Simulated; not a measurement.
# GaPO4, Hartree-Fock: a self-consistent calculation at fixed positions

Program: an electronic-structure code (development build), plane waves with its own PAW datasets. The cell is a known structure type with other elements put in, at an estimated volume. It was generated, and needn't be a real material.

## Input

Lengths are in Å, energies in eV and positions fractional. Keys for the starting density, mixing and convergence are left out.

```yaml
crystal:
  lattice:
    - [3.850132, 0.0, 0.0]
    - [0.0, 2.513922, 0.0]
    - [0.183669, 0.0, 4.044595]
  atoms:
    - { symbol: Ga, position: [0.0, 0.0, 0.0] }
    - { symbol: P, position: [0.5, 0.5, 0.5] }
    - { symbol: O, position: [0.69, 0.0, 0.33] }
    - { symbol: O, position: [0.31, 0.0, 0.67] }
    - { symbol: O, position: [0.774, 0.5, 0.814] }
    - { symbol: O, position: [0.226, 0.5, 0.186] }
kpoints:
  mp_grid: { grid: [3, 4, 3], shift: [0, 0, 0] }
magnetization:
  spin_polarized: false
scf:
  occupations: { method: fermi_dirac }
hamiltonian:
  pseudopotentials: { kind: paw }
  xc: hf
basis:
  ecutwfc: 420
```

## Result

The hybrid ran on the mesh above. Its free energy and density were then corrected to a 5×7×5 mesh, by adding the change that a PBE run showed between the two meshes.

- Free energy: -6721.7949 eV per cell, -1120.2992 eV per atom (its zero depends on the PAW datasets)
- Valence electrons: 42
- k-points at the start of the run: 15
- Spin: not polarised

Electrons near each atom are the smooth valence density's integral over a sphere (radii in Å: Ga 1.40, P 1.39, O 0.95). The spheres may overlap, only waves up to 11 Å⁻¹ are summed, and the values aren't ionic charges.

| Atom | Electrons |
|---|---|
| Ga 1 | 16.36 |
| P 2 | 10.63 |
| O 3 | 6.41 |
| O 4 | 6.41 |
| O 5 | 6.30 |
| O 6 | 6.30 |

Long-wave Fourier components of the smooth valence density, as its integral over the cell times exp(-iG·r), in electrons:

| h k l | d, Å | Re | Im |
|---|---|---|---|
| 0 0 1 | 4.045 | 6.97 | 0.00 |
| 1 0 0 | 3.846 | 5.62 | 0.00 |
| 1 0 1 | 2.853 | 11.1 | 0.00 |
| 1 0 -1 | 2.726 | 12.7 | 0.00 |
| 0 1 0 | 2.514 | 7.37 | 0.00 |
| 0 1 1 | 2.135 | 1.83 | 0.00 |
| 0 1 -1 | 2.135 | 1.83 | 0.00 |
| 1 1 0 | 2.104 | 4.26 | 0.00 |
| 1 -1 0 | 2.104 | 4.26 | 0.00 |
| 0 0 2 | 2.022 | -0.37 | 0.00 |
| 2 0 0 | 1.923 | -2.91 | 0.00 |
| 1 1 1 | 1.886 | 17.6 | 0.00 |
| 1 -1 1 | 1.886 | 17.6 | 0.00 |
| 1 1 -1 | 1.848 | -2.66 | 0.00 |

This state isn't known to be the ground state.
